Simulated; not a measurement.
# OsCo, PBEsol: a self-consistent calculation at fixed positions

Program: an electronic-structure code (development build), plane waves with its own PAW datasets. The cell is a known structure type with other elements put in, then strained and with its atoms displaced. It was generated, and needn't be a real material.

## Input

Lengths are in Å, energies in eV and positions fractional. Keys for the starting density, mixing and convergence are left out.

```yaml
crystal:
  lattice:
    - [2.985293, -0.022998, -0.00306]
    - [-0.022998, 2.951925, -0.005846]
    - [-0.00306, -0.005846, 2.946029]
  atoms:
    - { symbol: Os, position: [0.557599, 0.448775, 0.523435] }
    - { symbol: Co, position: [0.988622, 0.975903, 0.041298] }
kpoints:
  mp_grid: { grid: [6, 6, 6], shift: [0.0, 0.0, 0.0] }
magnetization:
  spin_polarized: false
scf:
  occupations: { method: gaussian, width: 0.0225 }
  lower_state_search: "off"
hamiltonian:
  pseudopotentials: { kind: paw }
  xc: pbesol
basis:
  ecutwfc: 420
```

## Result

- Free energy: -16342.9492 eV per cell, -8171.4746 eV per atom (its zero depends on the PAW datasets)
- Energy extrapolated to zero smearing: -16342.9487 eV per cell
- Valence electrons: 33
- k-points at the start of the run: 112
- Spin: not polarised

Electrons near each atom are the smooth valence density's integral over a sphere (radii in Å: Os 1.40, Co 1.39). The spheres may overlap, only waves up to 11 Å⁻¹ are summed, and the values aren't ionic charges.

| Atom | Electrons |
|---|---|
| Os 1 | 14.97 |
| Co 2 | 17.26 |

Long-wave Fourier components of the smooth valence density, as its integral over the cell times exp(-iG·r), in electrons:

| h k l | d, Å | Re | Im |
|---|---|---|---|
| 1 0 0 | 2.985 | 4.14 | 4.13 |
| 0 1 0 | 2.952 | 3.94 | -0.94 |
| 0 0 1 | 2.946 | 3.30 | -1.92 |
| 1 -1 0 | 2.115 | 14.3 | -4.32 |
| 1 0 -1 | 2.099 | 14.8 | 2.06 |
| 1 0 1 | 2.095 | 14.5 | -4.52 |
| 0 1 -1 | 2.089 | 13.9 | 6.41 |
| 1 1 0 | 2.083 | 15.0 | 1.97 |
| 0 1 1 | 2.081 | 15.1 | -0.13 |
| 1 -1 1 | 1.719 | 5.27 | -0.01 |
| 1 -1 -1 | 1.717 | 4.92 | 3.35 |
| 1 1 -1 | 1.704 | 3.63 | 3.39 |
| 1 1 1 | 1.697 | 4.59 | 0.37 |
| 2 0 0 | 1.492 | 8.84 | -0.66 |

This state isn't known to be the ground state.
